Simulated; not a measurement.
# U2Fe2Se6, a composed functional: a self-consistent calculation at fixed positions

Program: an electronic-structure code (development build), plane waves with its own PAW datasets. The cell is a known structure type with other elements put in, at an estimated volume. It was generated, and needn't be a real material.

## Input

Lengths are in Å, energies in eV and positions fractional. Keys for the starting density, mixing and convergence are left out.

```yaml
crystal:
  lattice:
    - [4.026513, 0.0, 0.0]
    - [2.013257, -6.147324, 0.0]
    - [0.0, 0.0, -9.228953]
  atoms:
    - { symbol: U, position: [0.75587, 0.48826, 0.75] }
    - { symbol: U, position: [0.24413, 0.51174, 0.25] }
    - { symbol: Fe, position: [0.0, 0.0, 0.0] }
    - { symbol: Fe, position: [0.0, 0.0, 0.5] }
    - { symbol: Se, position: [0.35868, 0.28264, 0.94318] }
    - { symbol: Se, position: [0.64132, 0.71736, 0.44318] }
    - { symbol: Se, position: [0.64132, 0.71736, 0.05682] }
    - { symbol: Se, position: [0.35868, 0.28264, 0.55682] }
    - { symbol: Se, position: [0.08307, 0.83386, 0.75] }
    - { symbol: Se, position: [0.91693, 0.16614, 0.25] }
kpoints:
  mp_grid: { grid: [5, 3, 2], shift: [0.0, 0.5, 0.0] }
magnetization:
  spin_polarized: false
scf:
  occupations: { method: fermi_dirac }
  lower_state_search: "off"
hamiltonian:
  pseudopotentials: { kind: paw }
  xc:
    exchange: { pbe: { weight: 1.0, kappa: 0.887, mu: 0.2186 } }
    correlation: pbe
basis:
  ecutwfc: 420
```

## Result

- Free energy: -69969.3647 eV per cell, -6996.9365 eV per atom (its zero depends on the PAW datasets)
- Energy extrapolated to zero smearing: -69968.8873 eV per cell
- Valence electrons: 156
- k-points at the start of the run: 16
- Spin: not polarised

Electrons near each atom are the smooth valence density's integral over a sphere (radii in Å: U 1.40, Fe 1.40, Se 1.40). The spheres may overlap, only waves up to 11 Å⁻¹ are summed, and the values aren't ionic charges.

| Atom | Electrons |
|---|---|
| U 1 | 10.78 |
| U 2 | 10.78 |
| Fe 3 | 15.34 |
| Fe 4 | 15.34 |
| Se 5 | 15.01 |
| Se 6 | 15.01 |
| Se 7 | 15.01 |
| Se 8 | 15.01 |
| Se 9 | 15.08 |
| Se 10 | 15.08 |

Long-wave Fourier components of the smooth valence density, as the integral over the cell of the density times exp(-iG·r), in electrons:

| h k l | d, Å | Re | Im |
|---|---|---|---|
| 0 1 0 | 6.147 | 10.4 | 0.00 |
| 0 1 1 | 5.116 | -3.61 | 0.00 |
| 0 1 -1 | 5.116 | 3.61 | 0.00 |
| 0 0 2 | 4.614 | 22.9 | 0.00 |
| 1 0 0 | 3.826 | 16.3 | 0.00 |
| 1 1 0 | 3.826 | 16.3 | 0.00 |
| 0 1 2 | 3.690 | 19.9 | 0.00 |
| 0 1 -2 | 3.690 | 19.9 | 0.00 |
| 1 0 1 | 3.535 | 11.3 | 0.00 |
| 1 0 -1 | 3.535 | -11.3 | 0.00 |
| 1 1 1 | 3.535 | -11.3 | 0.00 |
| 1 1 -1 | 3.535 | 11.3 | 0.00 |
| 0 2 0 | 3.074 | -17.0 | 0.00 |
| 1 0 2 | 2.946 | -16.8 | 0.00 |

This state isn't known to be the ground state. Spin polarisation was switched off, and a magnetic state may lie much lower.
